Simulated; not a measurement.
# CeCrV3, r2SCAN: a self-consistent calculation at fixed positions

Program: an electronic-structure code (development build), plane waves with its own PAW datasets. The cell is a known structure type with other elements put in, at an estimated volume. It was generated, and needn't be a real material.

## Input

Lengths are in Å, energies in eV and positions fractional. Keys for the starting density, mixing and convergence are left out.

```yaml
crystal:
  lattice:
    - [0.0, 4.01363557, 0.0]
    - [4.01363557, 0.0, 0.0]
    - [2.00681779, 2.00681779, -4.9298753]
  atoms:
    - { symbol: Ce, position: [0.1365, 0.1365, 0.727] }
    - { symbol: Cr, position: [0.5221, 0.5221, 0.9558] }
    - { symbol: V, position: [0.8858, 0.3858, 0.2284] }
    - { symbol: V, position: [0.3858, 0.8858, 0.2284] }
    - { symbol: V, position: [0.7504, 0.7504, 0.4992] }
kpoints:
  mp_grid: { grid: [5, 5, 4], shift: [0.0, 0.0, 0.5] }
magnetization:
  spin_polarized: false
scf:
  occupations: { method: methfessel_paxton, width: 0.0163 }
  lower_state_search: standard
hamiltonian:
  pseudopotentials: { kind: paw }
  xc: r2scan
basis:
  ecutwfc: 500
```

## Result

- Free energy: -18720.5484 eV per cell, -3744.1097 eV per atom (its zero depends on the PAW datasets)
- Energy extrapolated to zero smearing: -18720.5484 eV per cell
- Valence electrons: 65
- k-points at the start of the run: 30
- Spin: not polarised

Electrons near each atom are the smooth valence density's integral over a sphere (radii in Å: Ce 1.40, Cr 1.40, V 1.40). The spheres may overlap, only waves up to 11 Å⁻¹ are summed, and the values aren't ionic charges.

| Atom | Electrons |
|---|---|
| Ce 1 | 9.48 |
| Cr 2 | 13.97 |
| V 3 | 12.57 |
| V 4 | 12.57 |
| V 5 | 12.82 |

Long-wave Fourier components of the smooth valence density, as its integral over the cell times exp(-iG·r), in electrons:

| h k l | d, Å | Re | Im |
|---|---|---|---|
| 0 0 1 | 4.930 | 2.36 | -10.2 |
| 0 1 0 | 3.717 | -6.48 | 6.38 |
| 0 1 1 | 3.717 | -6.48 | -6.38 |
| 1 0 0 | 3.717 | -6.48 | 6.38 |
| 1 0 1 | 3.717 | -6.48 | -6.38 |
| 1 1 1 | 2.838 | 5.15 | 0.00 |
| 1 -1 0 | 2.838 | 5.16 | 0.00 |
| 0 1 2 | 2.543 | -10.4 | 5.70 |
| 0 1 -1 | 2.543 | -10.4 | -5.70 |
| 1 0 2 | 2.543 | -10.4 | 5.70 |
| 1 0 -1 | 2.543 | -10.4 | -5.70 |
| 0 0 2 | 2.465 | -2.40 | -0.27 |
| 1 1 0 | 2.460 | -1.64 | -19.0 |
| 1 1 2 | 2.460 | -1.64 | 19.0 |

This state isn't known to be the ground state.
